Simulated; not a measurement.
# Si4Ta4Ir4, r2SCAN: a self-consistent calculation at fixed positions

Program: an electronic-structure code (development build), plane waves with its own PAW datasets. The cell matches entry 7222613 of the Crystallography Open Database, at 1.032 times its volume per atom.

## Input

Lengths are in Å, energies in eV and positions fractional. Keys for the starting density, mixing and convergence are left out.

```yaml
crystal:
  lattice:
    - [6.448939, 0.0, 0.0]
    - [0.0, 3.827159, 0.0]
    - [0.0, 0.0, 7.345066]
  atoms:
    - { symbol: Si, position: [0.7327, 0.25, 0.3772] }
    - { symbol: Si, position: [0.7673, 0.75, 0.8772] }
    - { symbol: Si, position: [0.2327, 0.25, 0.1228] }
    - { symbol: Si, position: [0.2673, 0.75, 0.6228] }
    - { symbol: Ta, position: [0.97618, 0.25, 0.6721] }
    - { symbol: Ta, position: [0.52382, 0.75, 0.1721] }
    - { symbol: Ta, position: [0.47618, 0.25, 0.8279] }
    - { symbol: Ta, position: [0.02382, 0.75, 0.3279] }
    - { symbol: Ir, position: [0.35459, 0.25, 0.43558] }
    - { symbol: Ir, position: [0.14541, 0.75, 0.93558] }
    - { symbol: Ir, position: [0.85459, 0.25, 0.06442] }
    - { symbol: Ir, position: [0.64541, 0.75, 0.56442] }
kpoints:
  mp_grid: { grid: [3, 5, 3], shift: [0.5, 0.0, 0.5] }
magnetization:
  spin_polarized: false
scf:
  occupations: { method: gaussian, width: 0.0461 }
  lower_state_search: "off"
hamiltonian:
  pseudopotentials: { kind: paw }
  xc: r2scan
basis:
  ecutwfc: 500
```

## Result

- Free energy: -90138.8726 eV per cell, -7511.5727 eV per atom (its zero depends on the PAW datasets)
- Energy extrapolated to zero smearing: -90138.8698 eV per cell
- Valence electrons: 136
- k-points at the start of the run: 12
- Spin: not polarised

Electrons near each atom are the smooth valence density's integral over a sphere (radii in Å: Si 1.40, Ta 1.40, Ir 1.40). The spheres may overlap, only waves up to 11 Å⁻¹ are summed, and the values aren't ionic charges.

| Atom | Electrons |
|---|---|
| Si 1 | 4.16 |
| Si 2 | 4.16 |
| Si 3 | 4.16 |
| Si 4 | 4.16 |
| Ta 5 | 11.11 |
| Ta 6 | 11.11 |
| Ta 7 | 11.11 |
| Ta 8 | 11.11 |
| Ir 9 | 16.36 |
| Ir 10 | 16.36 |
| Ir 11 | 16.36 |
| Ir 12 | 16.36 |

Long-wave Fourier components of the smooth valence density, as its integral over the cell times exp(-iG·r), in electrons:

| h k l | d, Å | Re | Im |
|---|---|---|---|
| 1 0 1 | 4.846 | 13.3 | 0.00 |
| 1 0 -1 | 4.846 | 13.3 | 0.00 |
| 0 0 2 | 3.672 | 15.0 | 0.00 |
| 0 1 1 | 3.394 | 4.63 | 0.00 |
| 0 1 -1 | 3.394 | -4.63 | 0.00 |
| 2 0 0 | 3.224 | 11.0 | 0.00 |
| 1 0 2 | 3.191 | 22.6 | 0.00 |
| 1 0 -2 | 3.191 | -22.6 | 0.00 |
| 1 1 1 | 3.003 | 24.2 | 0.00 |
| 1 1 -1 | 3.003 | 24.2 | 0.00 |
| 1 -1 1 | 3.003 | -24.2 | 0.00 |
| 1 -1 -1 | 3.003 | -24.2 | 0.00 |
| 2 0 1 | 2.953 | 7.75 | 0.00 |
| 2 0 -1 | 2.953 | -7.75 | 0.00 |

This state isn't known to be the ground state.
